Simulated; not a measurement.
# Sr2CuO2Cl2, PBE: a self-consistent calculation at fixed positions

Program: an electronic-structure code (development build), plane waves with its own PAW datasets. The cell matches entry 2002194 of the Crystallography Open Database, at 1.041 times its volume per atom.

## Input

Lengths are in Å, energies in eV and positions fractional. Keys for the starting density, mixing and convergence are left out.

```yaml
crystal:
  lattice:
    - [0.0, 4.028863, 0.0]
    - [4.028863, 0.0, 0.0]
    - [2.014431, 2.014431, -7.914815]
  atoms:
    - { symbol: Sr, position: [0.3922, 0.3922, 0.2156] }
    - { symbol: Sr, position: [0.6078, 0.6078, 0.7844] }
    - { symbol: Cu, position: [0.0, 0.0, 0.0] }
    - { symbol: O, position: [0.5, 0.0, 0.0] }
    - { symbol: O, position: [0.0, 0.5, 0.0] }
    - { symbol: Cl, position: [0.1832, 0.1832, 0.6336] }
    - { symbol: Cl, position: [0.8168, 0.8168, 0.3664] }
kpoints:
  mp_grid: { grid: [5, 5, 3], shift: [0.0, 0.0, 0.5] }
magnetization:
  spin_polarized: false
scf:
  occupations: { method: fermi_dirac, width: 0.0763 }
  lower_state_search: "off"
hamiltonian:
  pseudopotentials: { kind: paw }
  xc: pbe
basis:
  ecutwfc: 420
```

## Result

- Free energy: -17017.0586 eV per cell, -2431.0084 eV per atom (its zero depends on the PAW datasets)
- Energy extrapolated to zero smearing: -17017.0526 eV per cell
- Valence electrons: 65
- k-points at the start of the run: 24
- Spin: not polarised

Electrons near each atom are the smooth valence density's integral over a sphere (radii in Å: Sr 1.40, Cu 1.40, O 0.95, Cl 1.28). The spheres may overlap, only waves up to 11 Å⁻¹ are summed, and the values aren't ionic charges.

| Atom | Electrons |
|---|---|
| Sr 1 | 8.03 |
| Sr 2 | 8.03 |
| Cu 3 | 18.78 |
| O 4 | 5.64 |
| O 5 | 5.64 |
| Cl 6 | 6.25 |
| Cl 7 | 6.25 |

Long-wave Fourier components of the smooth valence density, as its integral over the cell times exp(-iG·r), in electrons:

| h k l | d, Å | Re | Im |
|---|---|---|---|
| 0 0 1 | 7.915 | 25.0 | 0.00 |
| 0 0 2 | 3.957 | 14.3 | 0.00 |
| 0 1 0 | 3.904 | 10.4 | 0.00 |
| 0 1 1 | 3.904 | 10.4 | 0.00 |
| 1 0 0 | 3.904 | 10.4 | 0.00 |
| 1 0 1 | 3.904 | 10.4 | 0.00 |
| 0 1 -1 | 3.202 | 11.9 | 0.00 |
| 1 0 -1 | 3.202 | 11.9 | 0.00 |
| 0 1 2 | 3.202 | 11.9 | 0.00 |
| 1 0 2 | 3.202 | 11.9 | 0.00 |
| 1 -1 0 | 2.849 | 20.7 | 0.00 |
| 1 1 1 | 2.849 | 20.7 | 0.00 |
| 1 1 0 | 2.680 | 3.18 | 0.00 |
| 1 1 2 | 2.680 | 3.18 | 0.00 |

This state isn't known to be the ground state.
